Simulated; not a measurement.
# HoSi2, PBE: a self-consistent calculation at fixed positions

Program: an electronic-structure code (development build), plane waves with its own PAW datasets. The cell is a known structure type with other elements put in, then strained and with its atoms displaced. It was generated, and needn't be a real material.

## Input

Lengths are in Å, energies in eV and positions fractional. Keys for the starting density, mixing and convergence are left out.

```yaml
crystal:
  lattice:
    - [1.975823, 3.410009, -0.002351]
    - [-1.966522, 3.404639, 0.000284]
    - [-0.002864, -0.001297, 4.278119]
  atoms:
    - { symbol: Ho, position: [0.933758, 0.052659, 0.990859], spin: 2.2 }
    - { symbol: Si, position: [0.322296, 0.336128, 0.495152], spin: 2.2 }
    - { symbol: Si, position: [0.577386, 0.749491, 0.520991], spin: 2.2 }
kpoints:
  mp_grid: { grid: [5, 5, 4], shift: [0.0, 0.0, 0.5] }
magnetization:
  spin_polarized: true
scf:
  occupations: { method: fermi_dirac }
  lower_state_search: "off"
hamiltonian:
  pseudopotentials: { kind: paw }
  xc: pbe
basis:
  ecutwfc: 420
```

## Result

- Free energy: -12591.7524 eV per cell, -4197.2508 eV per atom (its zero depends on the PAW datasets)
- Valence electrons: 29
- Spin: collinear
- Total spin moment of the cell: about 3.4 μB

Electrons near each atom are the smooth valence density's integral over a sphere (radii in Å: Ho 1.40, Si 1.40). The spheres may overlap, only waves up to 11 Å⁻¹ are summed, and the values aren't ionic charges. The spin moments are the program's own, from other spheres that don't overlap.

| Atom | Electrons | Spin moment, μB |
|---|---|---|
| Ho 1 | 18.92 | 3.48 |
| Si 2 | 3.83 | -0.01 |
| Si 3 | 3.83 | -0.01 |

Long-wave Fourier components of the smooth valence density, as its integral over the cell times exp(-iG·r), in electrons:

| h k l | d, Å | Re | Im |
|---|---|---|---|
| 0 0 1 | 4.278 | 12.1 | 1.18 |
| 1 0 0 | 3.417 | 11.4 | 5.27 |
| 0 1 0 | 3.408 | 13.1 | -4.57 |
| 1 1 0 | 3.407 | 13.0 | 1.18 |
| 1 0 -1 | 2.672 | 12.7 | 4.77 |
| 1 0 1 | 2.668 | 11.9 | 5.90 |
| 0 1 1 | 2.667 | 12.1 | -3.39 |
| 1 1 -1 | 2.666 | 13.0 | 0.40 |
| 0 1 -1 | 2.665 | 11.9 | -4.77 |
| 1 1 1 | 2.664 | 13.1 | 1.76 |
| 0 0 2 | 2.139 | 10.3 | 1.12 |
| 1 -1 0 | 1.971 | 6.71 | 6.22 |
| 2 1 0 | 1.970 | 8.08 | 4.42 |
| 1 2 0 | 1.966 | 8.81 | -2.21 |

This state isn't known to be the ground state. An open f shell has many self-consistent states, and a run often ends in a higher one.
